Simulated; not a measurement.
# CuClOSbPt, PBE: a self-consistent calculation at fixed positions

Program: an electronic-structure code (development build), plane waves with its own PAW datasets. The cell is a stack of two films. It was generated, and needn't be a real material.

## Input

Lengths are in Å, energies in eV and positions fractional. Keys for the starting density, mixing and convergence are left out.

```yaml
crystal:
  lattice:
    - [3.967708, -0.013217, -0.007413]
    - [-1.972407, -3.421779, 0.011442]
    - [-0.01294, -0.015591, 6.954788]
  atoms:
    - { symbol: Cu, position: [0.647823, 0.639887, 0.152826] }
    - { symbol: Cl, position: [0.964441, 0.300721, 0.267861] }
    - { symbol: O, position: [0.823536, 0.653333, 0.82635] }
    - { symbol: Sb, position: [0.173954, 0.307615, 0.568109] }
    - { symbol: Pt, position: [0.474903, 0.977195, 0.705082] }
kpoints:
  mp_grid: { grid: [5, 5, 3], shift: [0.0, 0.0, 0.0] }
magnetization:
  spin_polarized: false
scf:
  occupations: { method: fermi_dirac }
  lower_state_search: "off"
hamiltonian:
  pseudopotentials: { kind: paw }
  xc: pbe
basis:
  ecutwfc: 420
```

## Result

- Free energy: -27276.1427 eV per cell, -5455.2285 eV per atom (its zero depends on the PAW datasets)
- Energy extrapolated to zero smearing: -27276.1152 eV per cell
- Valence electrons: 65
- k-points at the start of the run: 38
- Spin: not polarised

Electrons near each atom are the smooth valence density's integral over a sphere (radii in Å: Cu 1.40, Cl 1.28, O 0.95, Sb 1.40, Pt 1.40). The spheres may overlap, only waves up to 11 Å⁻¹ are summed, and the values aren't ionic charges.

| Atom | Electrons |
|---|---|
| Cu 1 | 18.19 |
| Cl 2 | 6.41 |
| O 3 | 5.42 |
| Sb 4 | 13.55 |
| Pt 5 | 17.15 |

Long-wave Fourier components of the smooth valence density, as its integral over the cell times exp(-iG·r), in electrons:

| h k l | d, Å | Re | Im |
|---|---|---|---|
| 0 0 1 | 6.955 | -4.36 | 5.53 |
| 0 0 2 | 3.477 | -15.8 | -23.8 |
| 1 0 0 | 3.444 | -10.6 | 6.94 |
| 0 1 0 | 3.428 | -5.26 | 4.54 |
| 1 -1 0 | 3.424 | 9.92 | 5.55 |
| 1 0 -1 | 3.088 | -17.0 | 19.6 |
| 1 0 1 | 3.085 | 6.80 | 13.1 |
| 0 1 1 | 3.080 | -2.08 | 31.6 |
| 1 -1 -1 | 3.079 | 4.04 | 7.79 |
| 0 1 -1 | 3.070 | -11.3 | 0.07 |
| 1 -1 1 | 3.065 | 10.7 | -25.1 |
| 1 0 -2 | 2.448 | 7.52 | -20.7 |
| 0 1 2 | 2.447 | -1.01 | -5.31 |
| 1 -1 -2 | 2.447 | 0.45 | 13.9 |

This state isn't known to be the ground state.
